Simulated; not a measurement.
# Bi4Cu4S8, a composed functional: a self-consistent calculation at fixed positions

Program: an electronic-structure code (development build), plane waves with its own PAW datasets. The cell is a slab in vacuum. It was generated, and needn't be a real material.

## Input

Lengths are in Å, energies in eV and positions fractional. Keys for the starting density, mixing and convergence are left out.

```yaml
crystal:
  lattice:
    - [3.75441, 0.0, 0.0]
    - [0.015731, -6.004671, 0.0]
    - [0.0, 0.0, 22.573731]
  atoms:
    - { symbol: Bi, position: [0.253415, 0.218229, 0.195084] }
    - { symbol: Bi, position: [0.743174, 0.295163, 0.51194] }
    - { symbol: Bi, position: [0.274241, 0.764745, 0.431227] }
    - { symbol: Bi, position: [0.69444, 0.786571, 0.115582] }
    - { symbol: Cu, position: [0.265605, 0.237283, 0.038756], spin: 1.0 }
    - { symbol: Cu, position: [0.688559, 0.248339, 0.363447], spin: 1.0 }
    - { symbol: Cu, position: [0.204688, 0.798498, 0.572832], spin: 1.0 }
    - { symbol: Cu, position: [0.836716, 0.750662, 0.265638], spin: 1.0 }
    - { symbol: S, position: [0.263046, 0.880311, 0.047036] }
    - { symbol: S, position: [0.776262, 0.637756, 0.361847] }
    - { symbol: S, position: [0.24531, 0.396619, 0.574562] }
    - { symbol: S, position: [0.725254, 0.142611, 0.263059] }
    - { symbol: S, position: [0.234707, 0.634573, 0.210734] }
    - { symbol: S, position: [0.729847, 0.887081, 0.528437] }
    - { symbol: S, position: [0.25618, 0.128166, 0.415792] }
    - { symbol: S, position: [0.709431, 0.349579, 0.090391] }
kpoints:
  mp_grid: { grid: [5, 3, 1], shift: [0.5, 0.0, 0.0] }
magnetization:
  spin_polarized: true
scf:
  occupations: { method: fermi_dirac, width: 0.1355 }
hamiltonian:
  pseudopotentials: { kind: paw }
  xc:
    exchange: { pbe: { weight: 1.0, kappa: 0.677, mu: 0.2551 } }
    correlation: pbe
basis:
  ecutwfc: 420
```

## Result

- Free energy: -83607.2828 eV per cell, -5225.4552 eV per atom (its zero depends on the PAW datasets)
- Energy extrapolated to zero smearing: -83607.2699 eV per cell
- Valence electrons: 184
- k-points at the start of the run: 8
- Spin: collinear, with every site's spin moment under 0.01 μB

Electrons near each atom are the smooth valence density's integral over a sphere (radii in Å: Bi 1.40, Cu 1.40, S 1.32). The spheres may overlap, only waves up to 11 Å⁻¹ are summed, and the values aren't ionic charges.

| Atom | Electrons |
|---|---|
| Bi 1 | 12.88 |
| Bi 2 | 12.96 |
| Bi 3 | 13.06 |
| Bi 4 | 12.88 |
| Cu 5 | 18.72 |
| Cu 6 | 18.73 |
| Cu 7 | 18.70 |
| Cu 8 | 18.83 |
| S 9 | 5.57 |
| S 10 | 5.48 |
| S 11 | 5.49 |
| S 12 | 5.55 |
| S 13 | 5.56 |
| S 14 | 5.60 |
| S 15 | 5.73 |
| S 16 | 5.41 |

Long-wave Fourier components of the smooth valence density, as its integral over the cell times exp(-iG·r), in electrons:

| h k l | d, Å | Re | Im |
|---|---|---|---|
| 0 0 1 | 22.574 | -33.3 | -78.4 |
| 0 0 2 | 11.287 | 27.8 | -21.9 |
| 0 0 3 | 7.525 | -5.36 | -1.05 |
| 0 1 0 | 6.005 | 10.4 | -0.69 |
| 0 1 1 | 5.803 | -3.58 | -18.2 |
| 0 1 -1 | 5.803 | 5.05 | -12.6 |
| 0 0 4 | 5.643 | 5.98 | -36.3 |
| 0 1 2 | 5.301 | 15.9 | -15.6 |
| 0 1 -2 | 5.301 | -5.89 | -9.09 |
| 0 1 3 | 4.693 | -25.5 | -15.6 |
| 0 1 -3 | 4.693 | 25.3 | -13.0 |
| 0 0 5 | 4.515 | 16.9 | -3.34 |
| 0 1 4 | 4.112 | 3.88 | -4.10 |
| 0 1 -4 | 4.112 | 0.37 | 0.62 |

This state isn't known to be the ground state.
